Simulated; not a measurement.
# TaSe2In, r2SCAN: a self-consistent calculation at fixed positions

Program: an electronic-structure code (development build), plane waves with its own PAW datasets. The cell is a known structure type with other elements put in, at an estimated volume. It was generated, and needn't be a real material.

## Input

Lengths are in Å, energies in eV and positions fractional. Keys for the starting density, mixing and convergence are left out.

```yaml
crystal:
  lattice:
    - [3.395244, 0.0, 0.0]
    - [-1.697622, 2.94037, 0.0]
    - [0.0, 0.0, 9.228353]
  atoms:
    - { symbol: Ta, position: [0.3333, 0.6667, 0.5] }
    - { symbol: Se, position: [0.0, 0.0, 0.31] }
    - { symbol: Se, position: [0.0, 0.0, 0.69] }
    - { symbol: In, position: [0.0, 0.0, 0.0] }
kpoints:
  mp_grid: { grid: [6, 6, 2], shift: [0.0, 0.0, 0.0] }
magnetization:
  spin_polarized: false
scf:
  occupations: { method: fermi_dirac }
  lower_state_search: "off"
hamiltonian:
  pseudopotentials: { kind: paw }
  xc: r2scan
basis:
  ecutwfc: 500
```

## Result

- Free energy: -26515.2203 eV per cell, -6628.8051 eV per atom (its zero depends on the PAW datasets)
- Energy extrapolated to zero smearing: -26515.1979 eV per cell
- Valence electrons: 58
- k-points at the start of the run: 26
- Spin: not polarised

Electrons near each atom are the smooth valence density's integral over a sphere (radii in Å: Ta 1.40, Se 1.40, In 1.40). The spheres may overlap, only waves up to 11 Å⁻¹ are summed, and the values aren't ionic charges.

| Atom | Electrons |
|---|---|
| Ta 1 | 11.19 |
| Se 2 | 15.22 |
| Se 3 | 15.22 |
| In 4 | 11.32 |

Long-wave Fourier components of the smooth valence density, as the integral over the cell of the density times exp(-iG·r), in electrons:

| h k l | d, Å | Re | Im |
|---|---|---|---|
| 0 0 1 | 9.228 | -11.1 | 0.00 |
| 0 0 2 | 4.614 | -0.11 | 0.00 |
| 0 0 3 | 3.076 | 21.1 | 0.00 |
| 0 1 0 | 2.940 | 25.7 | 5.50 |
| 1 0 0 | 2.940 | 25.7 | -5.50 |
| 1 -1 0 | 2.940 | 25.7 | 5.50 |
| 0 1 1 | 2.802 | 2.40 | -5.16 |
| 0 1 -1 | 2.802 | 2.40 | -5.16 |
| 1 0 1 | 2.802 | 2.40 | 5.16 |
| 1 0 -1 | 2.802 | 2.40 | 5.16 |
| 1 -1 1 | 2.802 | 2.40 | -5.16 |
| 1 -1 -1 | 2.802 | 2.40 | -5.16 |
| 0 1 2 | 2.480 | -10.1 | 4.31 |
| 0 1 -2 | 2.480 | -10.1 | 4.31 |

This state isn't known to be the ground state.
